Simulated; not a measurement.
# Zn2Sb2Sr, PBE: a self-consistent calculation at fixed positions

Program: an electronic-structure code (development build), plane waves with its own PAW datasets. The cell is a known structure type with other elements put in, then strained and with its atoms displaced. It was generated, and needn't be a real material.

## Input

Lengths are in Å, energies in eV and positions fractional. Keys for the starting density, mixing and convergence are left out.

```yaml
crystal:
  lattice:
    - [4.626853, 0.051192, 0.019534]
    - [-2.269093, 4.055785, 0.030711]
    - [0.032543, 0.077867, 7.896168]
  atoms:
    - { symbol: Zn, position: [0.326671, 0.662179, 0.635533] }
    - { symbol: Zn, position: [0.680715, 0.344342, 0.3685] }
    - { symbol: Sb, position: [0.32914, 0.666946, 0.262534] }
    - { symbol: Sb, position: [0.657574, 0.327682, 0.747899] }
    - { symbol: Sr, position: [0.998232, 0.005917, 0.010758] }
kpoints:
  mp_grid: { grid: [5, 5, 3], shift: [0.5, 0.0, 0.0] }
magnetization:
  spin_polarized: false
scf:
  occupations: { method: fermi_dirac }
  lower_state_search: "off"
hamiltonian:
  pseudopotentials: { kind: paw }
  xc: pbe
basis:
  ecutwfc: 420
```

## Result

- Free energy: -23153.5075 eV per cell, -4630.7015 eV per atom (its zero depends on the PAW datasets)
- Energy extrapolated to zero smearing: -23153.5035 eV per cell
- Valence electrons: 64
- k-points at the start of the run: 38
- Spin: not polarised

Electrons near each atom are the smooth valence density's integral over a sphere (radii in Å: Zn 1.40, Sb 1.40, Sr 1.40). The spheres may overlap, only waves up to 11 Å⁻¹ are summed, and the values aren't ionic charges.

| Atom | Electrons |
|---|---|
| Zn 1 | 10.97 |
| Zn 2 | 10.98 |
| Sb 3 | 13.17 |
| Sb 4 | 13.14 |
| Sr 5 | 7.99 |

Long-wave Fourier components of the smooth valence density, as its integral over the cell times exp(-iG·r), in electrons:

| h k l | d, Å | Re | Im |
|---|---|---|---|
| 0 0 1 | 7.895 | -7.72 | -0.33 |
| 0 1 0 | 4.080 | -15.0 | -0.20 |
| 1 0 0 | 4.062 | -13.7 | -0.22 |
| 1 -1 0 | 3.987 | -14.8 | 0.05 |
| 0 0 2 | 3.947 | -17.6 | 0.64 |
| 0 1 1 | 3.654 | 19.2 | -0.72 |
| 1 0 1 | 3.637 | 6.16 | -1.11 |
| 0 1 -1 | 3.596 | 6.27 | -0.84 |
| 1 0 -1 | 3.588 | 16.5 | 1.84 |
| 1 -1 -1 | 3.563 | 6.36 | -0.17 |
| 1 -1 1 | 3.555 | 18.0 | -0.16 |
| 0 1 2 | 2.865 | 25.8 | -1.76 |
| 1 0 2 | 2.855 | 0.56 | -0.10 |
| 0 1 -2 | 2.809 | 1.03 | 1.13 |

This state isn't known to be the ground state.
